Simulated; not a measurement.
# LiZnP, PBE: a self-consistent calculation at fixed positions

Program: an electronic-structure code (development build), plane waves with its own PAW datasets. The cell is strained, with displaced atoms. It was generated, and needn't be a real material.

## Input

Lengths are in Å, energies in eV and positions fractional. Keys for the starting density, mixing and convergence are left out.

```yaml
crystal:
  lattice:
    - [0.11967, 2.893445, 2.993087]
    - [2.859067, 0.020478, 3.092279]
    - [2.807173, 2.940742, 0.072373]
  atoms:
    - { symbol: Li, position: [0.759352, 0.786136, 0.765783] }
    - { symbol: Zn, position: [0.251358, 0.289382, 0.233206] }
    - { symbol: P, position: [0.021463, 0.957982, 0.044013] }
kpoints:
  mp_grid: { grid: [6, 5, 5], shift: [0.0, 0.0, 0.0] }
magnetization:
  spin_polarized: false
scf:
  occupations: { method: fermi_dirac }
  lower_state_search: "off"
hamiltonian:
  pseudopotentials: { kind: paw }
  xc: pbe
basis:
  ecutwfc: 420
```

## Result

- Free energy: -4280.8014 eV per cell, -1426.9338 eV per atom (its zero depends on the PAW datasets)
- Energy extrapolated to zero smearing: -4280.8012 eV per cell
- Valence electrons: 20
- k-points at the start of the run: 76
- Spin: not polarised

Electrons near each atom are the smooth valence density's integral over a sphere (radii in Å: Li 1.40, Zn 1.40, P 1.39). The spheres may overlap, only waves up to 11 Å⁻¹ are summed, and the values aren't ionic charges.

| Atom | Electrons |
|---|---|
| Li 1 | 3.00 |
| Zn 2 | 11.32 |
| P 3 | 4.65 |

Long-wave Fourier components of the smooth valence density, as the integral over the cell of the density times exp(-iG·r), in electrons:

| h k l | d, Å | Re | Im |
|---|---|---|---|
| 1 1 1 | 3.421 | 2.95 | 6.71 |
| 0 1 0 | 3.385 | 0.54 | -6.10 |
| 0 0 1 | 3.307 | 3.24 | -7.46 |
| 1 0 0 | 3.234 | 2.13 | -7.10 |
| 1 1 0 | 3.002 | -8.09 | 2.93 |
| 1 0 1 | 2.906 | -8.47 | -1.22 |
| 0 1 1 | 2.769 | -8.15 | 1.70 |
| 0 1 -1 | 2.099 | 8.10 | -2.31 |
| 1 2 1 | 2.099 | 7.76 | -3.42 |
| 2 1 1 | 2.078 | 8.22 | -1.80 |
| 1 1 2 | 2.030 | 8.06 | -1.10 |
| 1 -1 0 | 1.981 | 7.82 | 1.66 |
| 1 0 -1 | 1.978 | 7.99 | -0.64 |
| 1 2 0 | 1.823 | 2.18 | 3.93 |

This state isn't known to be the ground state.
